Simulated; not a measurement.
# SnCoS4Cu2, LDA +U with spin-orbit coupling: a self-consistent calculation at fixed positions

Program: an electronic-structure code (development build), plane waves with its own PAW datasets. The cell is strained, with displaced atoms. It was generated, and needn't be a real material.

## Input

Lengths are in Å, energies in eV and positions fractional. Keys for the starting density, mixing and convergence are left out.

```yaml
crystal:
  lattice:
    - [-0.010381, 5.406048, 0.013039]
    - [5.563067, -0.010381, 0.078007]
    - [2.698351, 2.684798, -5.376186]
  atoms:
    - { symbol: Sn, position: [0.489033, 0.511106, 0.018128] }
    - { symbol: Co, position: [0.975918, 0.037999, 0.980809], spin: 3, spin_axis: [0.40963, 0.40757, -0.81614] }
    - { symbol: S, position: [0.322548, 0.345848, 0.794164] }
    - { symbol: S, position: [0.595627, 0.082108, 0.323721] }
    - { symbol: S, position: [0.880452, 0.860476, 0.767843] }
    - { symbol: S, position: [0.072996, 0.611519, 0.284181] }
    - { symbol: Cu, position: [0.792842, 0.268469, 0.480397], spin: 1, spin_axis: [0.40963, 0.40757, -0.81614] }
    - { symbol: Cu, position: [0.246285, 0.72579, 0.514921], spin: 1, spin_axis: [0.40963, 0.40757, -0.81614] }
kpoints:
  mp_grid: { grid: [4, 4, 4], shift: [0.5, 0.0, 0.0] }
magnetization:
  noncollinear: true
  spin_orbit: true
scf:
  occupations: { method: fermi_dirac }
hamiltonian:
  pseudopotentials: { kind: paw_fr }
  xc: lda
  hubbard:
    projectors: all-electron-ortho-atomic
    sites:
      - { species: Co, l: d, u_eff: 2.85 }
      - { species: Cu, l: d, u_eff: 4.41 }
total_charge: -1
basis:
  ecutwfc: 420
```

## Result

- Free energy: -27525.9969 eV per cell, -3440.7496 eV per atom (its zero depends on the PAW datasets)
- Energy extrapolated to zero smearing: -27525.9854 eV per cell
- Valence electrons: 94
- k-points at the start of the run: 64
- Spin: spinor wavefunctions
- Total spin moment of the cell: about (-1.1, 1.0, -1.3) μB

Electrons near each atom are the smooth valence density's integral over a sphere (radii in Å: Sn 1.40, Co 1.39, S 1.32, Cu 1.40). The spheres may overlap, only waves up to 11 Å⁻¹ are summed, and the values aren't ionic charges. The spin moments are the program's own, under a smooth weight round each atom that overlaps its neighbours', so an atom can show some of a neighbour's spin and they needn't add up to the total.

| Atom | Electrons | Spin moment (x, y, z), μB |
|---|---|---|
| Sn 1 | 12.40 | 0.01, -0.01, 0.01 |
| Co 2 | 16.76 | -0.98, 0.83, -1.16 |
| S 3 | 5.53 | -0.03, 0.03, -0.04 |
| S 4 | 5.39 | -0.02, 0.01, -0.02 |
| S 5 | 5.51 | -0.02, 0.01, -0.02 |
| S 6 | 5.62 | -0.01, 0.01, -0.02 |
| Cu 7 | 18.99 | -0.01, 0.01, -0.01 |
| Cu 8 | 18.80 | -0.01, 0.01, -0.01 |

Eigenvalues of the Hubbard occupation matrices (spin and orbital together):

- Co 2 3d: 0.10 0.17 0.82 0.94 0.95 0.96 0.96 0.98 0.98 0.98
- Cu 7 3d: 0.97 0.97 0.98 0.98 0.98 0.98 0.99 0.99 0.99 0.99
- Cu 8 3d: 0.98 0.98 0.98 0.98 0.99 0.99 0.99 0.99 0.99 0.99

Long-wave Fourier components of the smooth valence density, as its integral over the cell times exp(-iG·r), in electrons:

| h k l | d, Å | Re | Im |
|---|---|---|---|
| 0 0 1 | 5.420 | -9.24 | 0.39 |
| 0 1 0 | 5.006 | -0.16 | -2.47 |
| 0 1 1 | 4.892 | 4.57 | 0.23 |
| 1 0 0 | 4.847 | 10.4 | 0.45 |
| 1 0 1 | 4.828 | 4.01 | 3.89 |
| 1 -1 0 | 3.884 | -9.21 | 10.7 |
| 1 1 1 | 3.869 | -7.94 | 2.22 |
| 1 1 0 | 3.184 | 46.0 | 6.53 |
| 1 -1 1 | 3.182 | 51.9 | 13.8 |
| 1 -1 -1 | 3.133 | 53.1 | -9.60 |
| 1 1 2 | 3.115 | 48.4 | -13.0 |
| 0 1 -1 | 3.070 | 9.44 | -5.12 |
| 1 0 -1 | 3.011 | -2.92 | -1.30 |
| 1 0 2 | 2.997 | 0.07 | 5.74 |

This state isn't known to be the ground state.
